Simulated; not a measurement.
# Li2Mo2, PBE: a self-consistent calculation at fixed positions

Program: an electronic-structure code (development build), plane waves with its own PAW datasets. The cell is disordered. It was generated, and needn't be a real material.

## Input

Lengths are in Å, energies in eV and positions fractional. Keys for the starting density, mixing and convergence are left out.

```yaml
crystal:
  lattice:
    - [3.828488, -0.480547, -0.005529]
    - [0.436539, 4.492164, 0.00295]
    - [-0.271765, -0.117242, 3.083716]
  atoms:
    - { symbol: Li, position: [0.703991, 0.147777, 0.169062] }
    - { symbol: Li, position: [0.206558, 0.333768, 0.504778] }
    - { symbol: Mo, position: [0.216403, 0.818749, 0.981185] }
    - { symbol: Mo, position: [0.712364, 0.645633, 0.469137] }
kpoints:
  mp_grid: { grid: [5, 4, 6], shift: [0.5, 0.5, 0.0] }
magnetization:
  spin_polarized: false
scf:
  occupations: { method: fermi_dirac }
  lower_state_search: "off"
hamiltonian:
  pseudopotentials: { kind: paw }
  xc: pbe
basis:
  ecutwfc: 420
```

## Result

- Free energy: -10317.8376 eV per cell, -2579.4594 eV per atom (its zero depends on the PAW datasets)
- Energy extrapolated to zero smearing: -10317.7809 eV per cell
- Valence electrons: 34
- k-points at the start of the run: 60
- Spin: not polarised

Electrons near each atom are the smooth valence density's integral over a sphere (radii in Å: Li 1.40, Mo 1.40). The spheres may overlap, only waves up to 11 Å⁻¹ are summed, and the values aren't ionic charges.

| Atom | Electrons |
|---|---|
| Li 1 | 3.46 |
| Li 2 | 3.45 |
| Mo 3 | 12.90 |
| Mo 4 | 12.96 |

Long-wave Fourier components of the smooth valence density, as its integral over the cell times exp(-iG·r), in electrons:

| h k l | d, Å | Re | Im |
|---|---|---|---|
| 0 1 0 | 4.506 | -1.81 | 14.1 |
| 1 0 0 | 3.843 | -0.28 | -0.05 |
| 0 0 1 | 3.083 | -0.92 | -2.23 |
| 1 -1 0 | 2.971 | 0.40 | -5.60 |
| 1 1 0 | 2.879 | 1.84 | -5.31 |
| 0 1 -1 | 2.604 | 8.77 | 1.49 |
| 1 0 -1 | 2.512 | -1.30 | -10.5 |
| 0 1 1 | 2.490 | 6.68 | 1.63 |
| 1 0 1 | 2.311 | 4.80 | -7.49 |
| 0 2 0 | 2.253 | -6.20 | -1.23 |
| 1 1 -1 | 2.211 | 9.75 | 2.66 |
| 1 -1 -1 | 2.177 | -10.7 | -1.74 |
| 1 -1 1 | 2.104 | -9.37 | -1.77 |
| 1 1 1 | 2.012 | 9.23 | 2.83 |

This state isn't known to be the ground state.
